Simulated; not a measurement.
# Ga12Zr6, r2SCAN: a self-consistent calculation at fixed positions

Program: an electronic-structure code (development build), plane waves with its own PAW datasets. The cell is a slab in vacuum. It was generated, and needn't be a real material.

## Input

Lengths are in Å, energies in eV and positions fractional. Keys for the starting density, mixing and convergence are left out.

```yaml
crystal:
  lattice:
    - [3.965495, 0.0, 0.0]
    - [-1.8725, 6.432917, 0.0]
    - [0.0, 0.0, 21.156489]
  atoms:
    - { symbol: Ga, position: [0.948283, 0.940205, 0.141553] }
    - { symbol: Ga, position: [0.838335, 0.973609, 0.342137] }
    - { symbol: Ga, position: [0.815369, 0.854599, 0.524104] }
    - { symbol: Ga, position: [0.180232, 0.358601, 0.048888] }
    - { symbol: Ga, position: [0.111313, 0.328944, 0.248198] }
    - { symbol: Ga, position: [0.984386, 0.286505, 0.43206] }
    - { symbol: Ga, position: [0.81005, 0.636537, 0.050833] }
    - { symbol: Ga, position: [0.749893, 0.623458, 0.234969] }
    - { symbol: Ga, position: [0.720431, 0.603263, 0.437095] }
    - { symbol: Ga, position: [0.474743, 0.973914, 0.040984] }
    - { symbol: Ga, position: [0.431699, 0.99765, 0.234744] }
    - { symbol: Ga, position: [0.34322, 0.903585, 0.418978] }
    - { symbol: Zr, position: [0.291609, 0.657328, 0.154682] }
    - { symbol: Zr, position: [0.217428, 0.625004, 0.341869] }
    - { symbol: Zr, position: [0.113911, 0.585174, 0.527461] }
    - { symbol: Zr, position: [0.611164, 0.259274, 0.1451] }
    - { symbol: Zr, position: [0.467422, 0.246521, 0.338961] }
    - { symbol: Zr, position: [0.46478, 0.221898, 0.52323] }
kpoints:
  mp_grid: { grid: [5, 3, 1], shift: [0.0, 0.5, 0.0] }
magnetization:
  spin_polarized: false
scf:
  occupations: { method: fermi_dirac }
  lower_state_search: "off"
hamiltonian:
  pseudopotentials: { kind: paw }
  xc: r2scan
basis:
  ecutwfc: 500
```

## Result

- Free energy: -70654.4602 eV per cell, -3925.2478 eV per atom (its zero depends on the PAW datasets)
- Energy extrapolated to zero smearing: -70654.2758 eV per cell
- Valence electrons: 228
- k-points at the start of the run: 8
- Spin: not polarised

Electrons near each atom are the smooth valence density's integral over a sphere (radii in Å: Ga 1.40, Zr 1.40). The spheres may overlap, only waves up to 11 Å⁻¹ are summed, and the values aren't ionic charges.

| Atom | Electrons |
|---|---|
| Ga 1 | 12.25 |
| Ga 2 | 12.31 |
| Ga 3 | 12.24 |
| Ga 4 | 11.92 |
| Ga 5 | 12.31 |
| Ga 6 | 12.34 |
| Ga 7 | 11.99 |
| Ga 8 | 12.26 |
| Ga 9 | 12.46 |
| Ga 10 | 11.74 |
| Ga 11 | 12.22 |
| Ga 12 | 12.36 |
| Zr 13 | 10.24 |
| Zr 14 | 10.17 |
| Zr 15 | 10.22 |
| Zr 16 | 10.09 |
| Zr 17 | 10.31 |
| Zr 18 | 9.89 |

Long-wave Fourier components of the smooth valence density, as its integral over the cell times exp(-iG·r), in electrons:

| h k l | d, Å | Re | Im |
|---|---|---|---|
| 0 0 1 | 21.157 | -29.1 | -120 |
| 0 0 2 | 10.578 | 27.0 | -9.27 |
| 0 0 3 | 7.052 | -20.1 | -29.2 |
| 0 1 0 | 6.433 | 1.72 | 8.47 |
| 0 1 1 | 6.155 | 0.56 | -6.15 |
| 0 1 -1 | 6.155 | -0.18 | 1.11 |
| 0 1 2 | 5.496 | 0.41 | 9.54 |
| 0 1 -2 | 5.496 | -9.46 | 6.32 |
| 0 0 4 | 5.289 | 17.9 | -14.0 |
| 0 1 3 | 4.753 | 5.73 | -9.33 |
| 0 1 -3 | 4.753 | -1.16 | -6.90 |
| 0 0 5 | 4.231 | 2.33 | -14.3 |
| 0 1 4 | 4.085 | -14.7 | -2.31 |
| 0 1 -4 | 4.085 | -9.61 | -0.14 |

This state isn't known to be the ground state.
